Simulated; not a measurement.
# HRh3S4Yb2, r2SCAN: a self-consistent calculation at fixed positions

Program: an electronic-structure code (development build), plane waves with its own PAW datasets. The cell is a stack of two films. It was generated, and needn't be a real material.

## Input

Lengths are in Å, energies in eV and positions fractional. Keys for the starting density, mixing and convergence are left out.

```yaml
crystal:
  lattice:
    - [3.744955, 0.043751, -0.003975]
    - [0.043751, 3.781517, -0.059764]
    - [-0.013099, -0.196933, 12.917815]
  atoms:
    - { symbol: H, position: [0.264352, 0.640672, 0.067423] }
    - { symbol: Rh, position: [0.775682, 0.136885, 0.065778] }
    - { symbol: Rh, position: [0.279417, 0.127293, 0.198284] }
    - { symbol: Rh, position: [0.766485, 0.612803, 0.202258] }
    - { symbol: S, position: [0.005618, 0.63561, 0.3736] }
    - { symbol: S, position: [0.521293, 0.128905, 0.369714] }
    - { symbol: S, position: [0.017861, 0.131877, 0.811035] }
    - { symbol: S, position: [0.499537, 0.620638, 0.606102] }
    - { symbol: Yb, position: [0.019914, 0.123573, 0.531963] }
    - { symbol: Yb, position: [0.500868, 0.619645, 0.883334] }
kpoints:
  mp_grid: { grid: [5, 5, 2], shift: [0.5, 0.0, 0.5] }
magnetization:
  spin_polarized: false
scf:
  occupations: { method: fermi_dirac }
  lower_state_search: standard
hamiltonian:
  pseudopotentials: { kind: paw }
  xc: r2scan
basis:
  ecutwfc: 500
```

## Result

- Free energy: -50500.9479 eV per cell, -5050.0948 eV per atom (its zero depends on the PAW datasets)
- Energy extrapolated to zero smearing: -50500.6762 eV per cell
- Valence electrons: 124
- k-points at the start of the run: 25
- Spin: not polarised

Electrons near each atom are the smooth valence density's integral over a sphere (radii in Å: H 0.66, Rh 1.40, S 1.32, Yb 1.40). The spheres may overlap, only waves up to 11 Å⁻¹ are summed, and the values aren't ionic charges.

| Atom | Electrons |
|---|---|
| H 1 | 0.49 |
| Rh 2 | 16.18 |
| Rh 3 | 16.35 |
| Rh 4 | 16.32 |
| S 5 | 5.31 |
| S 6 | 5.30 |
| S 7 | 5.31 |
| S 8 | 5.33 |
| Yb 9 | 22.02 |
| Yb 10 | 21.92 |

Long-wave Fourier components of the smooth valence density, as its integral over the cell times exp(-iG·r), in electrons:

| h k l | d, Å | Re | Im |
|---|---|---|---|
| 0 0 1 | 12.913 | 10.3 | -17.5 |
| 0 0 2 | 6.457 | 5.49 | -8.21 |
| 0 0 3 | 4.304 | -40.6 | 25.8 |
| 0 1 0 | 3.779 | 6.49 | -10.2 |
| 1 0 0 | 3.744 | 0.76 | 9.42 |
| 0 1 -1 | 3.658 | -3.68 | 18.1 |
| 1 0 -1 | 3.598 | -31.3 | 19.3 |
| 0 1 1 | 3.597 | -21.6 | 2.16 |
| 1 0 1 | 3.595 | -19.8 | 4.80 |
| 0 1 -2 | 3.307 | 33.1 | 5.89 |
| 1 0 -2 | 3.241 | 6.56 | 24.2 |
| 1 0 2 | 3.237 | 19.4 | -14.2 |
| 0 0 4 | 3.228 | -7.06 | -4.04 |
| 0 1 2 | 3.219 | -6.08 | -31.2 |

This state isn't known to be the ground state.
